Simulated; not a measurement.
# La2O2Lu2, PBE: a self-consistent calculation at fixed positions

Program: an electronic-structure code (development build), plane waves with its own PAW datasets. The cell is a known structure type with other elements put in, at an estimated volume. It was generated, and needn't be a real material.

## Input

Lengths are in Å, energies in eV and positions fractional. Keys for the starting density, mixing and convergence are left out.

```yaml
crystal:
  lattice:
    - [3.969746, 0.0, 0.0]
    - [0.0, 3.969746, 0.0]
    - [0.0, 0.0, 7.047855]
  atoms:
    - { symbol: La, position: [0.0, 0.5, 0.164] }
    - { symbol: La, position: [0.5, 0.0, 0.836] }
    - { symbol: O, position: [0.0, 0.0, 0.0] }
    - { symbol: O, position: [0.5, 0.5, 0.0] }
    - { symbol: Lu, position: [0.0, 0.5, 0.635] }
    - { symbol: Lu, position: [0.5, 0.0, 0.365] }
kpoints:
  mp_grid: { grid: [5, 5, 3], shift: [0.5, 0.5, 0.0] }
magnetization:
  spin_polarized: false
scf:
  occupations: { method: fermi_dirac }
  lower_state_search: "off"
hamiltonian:
  pseudopotentials: { kind: paw }
  xc: pbe
basis:
  ecutwfc: 420
```

## Result

- Free energy: -43100.9389 eV per cell, -7183.4898 eV per atom (its zero depends on the PAW datasets)
- Energy extrapolated to zero smearing: -43100.8406 eV per cell
- Valence electrons: 84
- k-points at the start of the run: 12
- Spin: not polarised

Electrons near each atom are the smooth valence density's integral over a sphere (radii in Å: La 1.40, O 0.95, Lu 1.40). The spheres may overlap, only waves up to 11 Å⁻¹ are summed, and the values aren't ionic charges.

| Atom | Electrons |
|---|---|
| La 1 | 8.66 |
| La 2 | 8.66 |
| O 3 | 5.75 |
| O 4 | 5.75 |
| Lu 5 | 23.04 |
| Lu 6 | 23.04 |

Long-wave Fourier components of the smooth valence density, as its integral over the cell times exp(-iG·r), in electrons:

| h k l | d, Å | Re | Im |
|---|---|---|---|
| 0 0 1 | 7.048 | -9.93 | 0.00 |
| 0 0 2 | 3.524 | 0.56 | 0.00 |
| 0 1 1 | 3.459 | 0.00 | -19.0 |
| 0 1 -1 | 3.459 | 0.00 | 19.0 |
| 1 0 1 | 3.459 | 0.00 | 19.0 |
| 1 0 -1 | 3.459 | 0.00 | -19.0 |
| 1 1 0 | 2.807 | -31.5 | 0.00 |
| 1 -1 0 | 2.807 | -31.5 | 0.00 |
| 0 1 2 | 2.635 | 0.00 | 37.0 |
| 0 1 -2 | 2.635 | 0.00 | -37.0 |
| 1 0 2 | 2.635 | 0.00 | -37.0 |
| 1 0 -2 | 2.635 | 0.00 | 37.0 |
| 1 1 1 | 2.608 | 25.5 | 0.00 |
| 1 1 -1 | 2.608 | 25.5 | 0.00 |

This state isn't known to be the ground state.
